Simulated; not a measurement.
# Sb3Ce, PBE: a self-consistent calculation at fixed positions

Program: an electronic-structure code (development build), plane waves with its own PAW datasets. The cell is a known structure type with other elements put in, then strained and with its atoms displaced. It was generated, and needn't be a real material.

## Input

Lengths are in Å, energies in eV and positions fractional. Keys for the starting density, mixing and convergence are left out.

```yaml
crystal:
  lattice:
    - [4.767914, -0.031258, 0.050919]
    - [-0.031258, 4.761685, -0.027635]
    - [0.050919, -0.027635, 4.7439]
  atoms:
    - { symbol: Sb, position: [0.016399, 0.514979, 0.505202] }
    - { symbol: Sb, position: [0.474116, 0.048117, 0.471785] }
    - { symbol: Sb, position: [0.500456, 0.4758, 0.956247] }
    - { symbol: Ce, position: [0.975254, 0.049157, 0.024094] }
kpoints:
  mp_grid: { grid: [4, 4, 4], shift: [0.5, 0.0, 0.5] }
magnetization:
  spin_polarized: false
scf:
  occupations: { method: fermi_dirac }
  lower_state_search: "off"
hamiltonian:
  pseudopotentials: { kind: paw }
  xc: pbe
basis:
  ecutwfc: 420
```

## Result

- Free energy: -26030.8914 eV per cell, -6507.7229 eV per atom (its zero depends on the PAW datasets)
- Energy extrapolated to zero smearing: -26030.7966 eV per cell
- Valence electrons: 57
- k-points at the start of the run: 32
- Spin: not polarised

Electrons near each atom are the smooth valence density's integral over a sphere (radii in Å: Sb 1.40, Ce 1.40). The spheres may overlap, only waves up to 11 Å⁻¹ are summed, and the values aren't ionic charges.

| Atom | Electrons |
|---|---|
| Sb 1 | 13.09 |
| Sb 2 | 13.11 |
| Sb 3 | 13.11 |
| Ce 4 | 9.38 |

Long-wave Fourier components of the smooth valence density, as its integral over the cell times exp(-iG·r), in electrons:

| h k l | d, Å | Re | Im |
|---|---|---|---|
| 1 0 0 | 4.767 | -3.91 | -1.85 |
| 0 1 0 | 4.761 | -4.64 | -6.63 |
| 0 0 1 | 4.743 | -4.26 | 0.27 |
| 1 0 1 | 3.398 | -4.40 | 1.94 |
| 1 -1 0 | 3.391 | -4.00 | -3.27 |
| 0 1 -1 | 3.380 | -3.22 | 4.19 |
| 1 1 0 | 3.347 | -4.21 | 3.78 |
| 0 1 1 | 3.341 | -4.06 | -6.48 |
| 1 0 -1 | 3.327 | -4.21 | 4.80 |
| 1 -1 1 | 2.789 | 27.0 | 6.87 |
| 1 1 1 | 2.744 | 27.3 | 0.62 |
| 1 -1 -1 | 2.728 | 26.4 | 1.35 |
| 1 1 -1 | 2.726 | 27.6 | -4.90 |
| 2 0 0 | 2.383 | 23.5 | 1.61 |

This state isn't known to be the ground state.
